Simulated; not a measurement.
# Pd2Na4, a composed functional: a self-consistent calculation at fixed positions

Program: an electronic-structure code (development build), plane waves with its own PAW datasets. The cell is a known structure type with other elements put in, then strained and with its atoms displaced. It was generated, and needn't be a real material.

## Input

Lengths are in Å, energies in eV and positions fractional. Keys for the starting density, mixing and convergence are left out.

```yaml
crystal:
  lattice:
    - [0.01132, 0.000836, 5.377373]
    - [3.667753, -3.686579, 2.695728]
    - [3.680474, 3.710621, -2.680523]
  atoms:
    - { symbol: Pd, position: [0.2399, 0.980503, 0.010818] }
    - { symbol: Pd, position: [0.735159, 0.008318, 0.007423] }
    - { symbol: Na, position: [0.664271, 0.516501, 0.812922] }
    - { symbol: Na, position: [0.118845, 0.185403, 0.492901] }
    - { symbol: Na, position: [0.43879, 0.462209, 0.185948] }
    - { symbol: Na, position: [0.84007, 0.850694, 0.524125] }
kpoints:
  mp_grid: { grid: [4, 4, 4], shift: [0.5, 0.0, 0.0] }
magnetization:
  spin_polarized: false
scf:
  occupations: { method: fermi_dirac, width: 0.0535 }
  lower_state_search: "off"
hamiltonian:
  pseudopotentials: { kind: paw }
  xc: { exchange: r2scan, correlation: pbesol }
basis:
  ecutwfc: 500
```

## Result

- Free energy: -19949.5569 eV per cell, -3324.9262 eV per atom (its zero depends on the PAW datasets)
- Energy extrapolated to zero smearing: -19949.5523 eV per cell
- Valence electrons: 72
- k-points at the start of the run: 32
- Spin: not polarised

Electrons near each atom are the smooth valence density's integral over a sphere (radii in Å: Pd 1.40, Na 1.40). The spheres may overlap, only waves up to 11 Å⁻¹ are summed, and the values aren't ionic charges.

| Atom | Electrons |
|---|---|
| Pd 1 | 17.23 |
| Pd 2 | 17.25 |
| Na 3 | 8.27 |
| Na 4 | 8.29 |
| Na 5 | 8.33 |
| Na 6 | 8.30 |

Long-wave Fourier components of the smooth valence density, as its integral over the cell times exp(-iG·r), in electrons:

| h k l | d, Å | Re | Im |
|---|---|---|---|
| 0 0 1 | 5.231 | 21.8 | -0.93 |
| 0 1 0 | 5.197 | 23.5 | -0.83 |
| 1 0 0 | 4.350 | -1.73 | 4.83 |
| 1 1 -1 | 4.349 | 2.28 | 2.65 |
| 1 1 0 | 4.348 | 6.15 | -2.27 |
| 1 0 -1 | 4.331 | -4.13 | -3.01 |
| 0 1 -1 | 3.699 | 17.5 | 2.60 |
| 0 1 1 | 3.674 | 10.8 | 0.22 |
| 1 0 1 | 2.823 | -20.8 | 2.95 |
| 1 1 -2 | 2.818 | -17.2 | 3.01 |
| 1 1 1 | 2.817 | 16.7 | -3.15 |
| 1 2 -1 | 2.812 | 24.3 | -1.30 |
| 1 -1 0 | 2.808 | 20.4 | -1.25 |
| 1 0 -2 | 2.807 | 18.3 | -2.72 |

This state isn't known to be the ground state.
